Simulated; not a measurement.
# Co, PBE: a self-consistent calculation at fixed positions

Program: an electronic-structure code (development build), plane waves with its own PAW datasets. The cell is a known structure type with other elements put in, at an estimated volume. It was generated, and needn't be a real material.

## Input

Lengths are in Å, energies in eV and positions fractional. Keys for the starting density, mixing and convergence are left out.

```yaml
crystal:
  lattice:
    - [-1.506198, 1.506198, 1.242566]
    - [1.506198, -1.506198, 1.242566]
    - [1.506198, 1.506198, -1.242566]
  atoms:
    - { symbol: Co, position: [0.0, 0.0, 0.0] }
kpoints:
  mp_grid: { grid: [9, 9, 8], shift: [0.5, 0.5, 0.0] }
magnetization:
  spin_polarized: false
scf:
  occupations: { method: fermi_dirac }
  lower_state_search: "off"
hamiltonian:
  pseudopotentials: { kind: paw }
  xc: pbe
basis:
  ecutwfc: 420
```

## Result

- Free energy: -5125.7827 eV per cell, -5125.7827 eV per atom (its zero depends on the PAW datasets)
- Energy extrapolated to zero smearing: -5125.7351 eV per cell
- Valence electrons: 17
- k-points at the start of the run: 185
- Spin: not polarised

Electrons near each atom are the smooth valence density's integral over a sphere (radii in Å: Co 1.39). The spheres may overlap, only waves up to 11 Å⁻¹ are summed, and the values aren't ionic charges.

| Atom | Electrons |
|---|---|
| Co 1 | 17.02 |

Long-wave Fourier components of the smooth valence density, as its integral over the cell times exp(-iG·r), in electrons:

| h k l | d, Å | Re | Im |
|---|---|---|---|
| 0 0 1 | 2.130 | 10.0 | 0.00 |
| 1 -1 0 | 2.130 | 10.0 | 0.00 |
| 0 1 0 | 1.917 | 9.17 | 0.00 |
| 0 1 -1 | 1.917 | 9.17 | 0.00 |
| 1 0 0 | 1.917 | 9.17 | 0.00 |
| 1 0 -1 | 1.917 | 9.17 | 0.00 |
| 1 -1 1 | 1.506 | 7.11 | 0.00 |
| 1 -1 -1 | 1.506 | 7.11 | 0.00 |
| 1 1 -1 | 1.243 | 5.41 | 0.00 |
| 0 1 1 | 1.184 | 4.95 | 0.00 |
| 0 1 -2 | 1.184 | 4.95 | 0.00 |
| 1 0 1 | 1.184 | 4.95 | 0.00 |
| 1 0 -2 | 1.184 | 4.95 | 0.00 |
| 1 -2 0 | 1.184 | 4.95 | 0.00 |

This state isn't known to be the ground state.
